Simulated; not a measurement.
# Ba2F2Br2, HSE06: a self-consistent calculation at fixed positions

Program: an electronic-structure code (development build), plane waves with its own PAW datasets. The cell is a known structure type with other elements put in, at an estimated volume. It was generated, and needn't be a real material.

## Input

Lengths are in Å, energies in eV and positions fractional. Keys for the starting density, mixing and convergence are left out.

```yaml
crystal:
  lattice:
    - [4.428122, 0.0, 0.0]
    - [0.0, 4.428122, 0.0]
    - [0.0, 0.0, 7.281071]
  atoms:
    - { symbol: Ba, position: [0.25, 0.25, 0.2049] }
    - { symbol: Ba, position: [0.75, 0.75, 0.7951] }
    - { symbol: F, position: [0.75, 0.25, 0.0] }
    - { symbol: F, position: [0.25, 0.75, 0.0] }
    - { symbol: Br, position: [0.25, 0.25, 0.6472] }
    - { symbol: Br, position: [0.75, 0.75, 0.3528] }
kpoints:
  mp_grid: { grid: [2, 2, 2], shift: [0, 0, 0] }
magnetization:
  spin_polarized: false
scf:
  occupations: { method: fermi_dirac }
hamiltonian:
  pseudopotentials: { kind: paw }
  xc: hse06
basis:
  ecutwfc: 420
```

## Result

The hybrid ran on the mesh above. Its free energy and density were then corrected to a 4×4×3 mesh, by adding the change that a PBE run showed between the two meshes.

- Free energy: -19108.7193 eV per cell, -3184.7865 eV per atom (its zero depends on the PAW datasets)
- Valence electrons: 48
- k-points at the start of the run: 6
- Spin: not polarised

Electrons near each atom are the smooth valence density's integral over a sphere (radii in Å: Ba 1.40, F 0.96, Br 1.40). The spheres may overlap, only waves up to 11 Å⁻¹ are summed, and the values aren't ionic charges.

| Atom | Electrons |
|---|---|
| Ba 1 | 7.35 |
| Ba 2 | 7.35 |
| F 3 | 6.75 |
| F 4 | 6.75 |
| Br 5 | 6.18 |
| Br 6 | 6.18 |

Long-wave Fourier components of the smooth valence density, as its integral over the cell times exp(-iG·r), in electrons:

| h k l | d, Å | Re | Im |
|---|---|---|---|
| 0 0 1 | 7.281 | 10.7 | 0.00 |
| 0 1 1 | 3.783 | -2.80 | 0.00 |
| 0 1 -1 | 3.783 | 2.80 | 0.00 |
| 1 0 1 | 3.783 | -2.80 | 0.00 |
| 1 0 -1 | 3.783 | 2.80 | 0.00 |
| 0 0 2 | 3.640 | 2.16 | 0.00 |
| 1 1 0 | 3.131 | -2.34 | 0.00 |
| 1 -1 0 | 3.131 | 2.34 | 0.00 |
| 1 1 1 | 2.877 | 12.4 | 0.00 |
| 1 1 -1 | 2.877 | 12.4 | 0.00 |
| 1 -1 1 | 2.877 | -12.4 | 0.00 |
| 1 -1 -1 | 2.877 | -12.4 | 0.00 |
| 0 1 2 | 2.812 | -8.13 | 0.00 |
| 0 1 -2 | 2.812 | 8.13 | 0.00 |

This state isn't known to be the ground state.
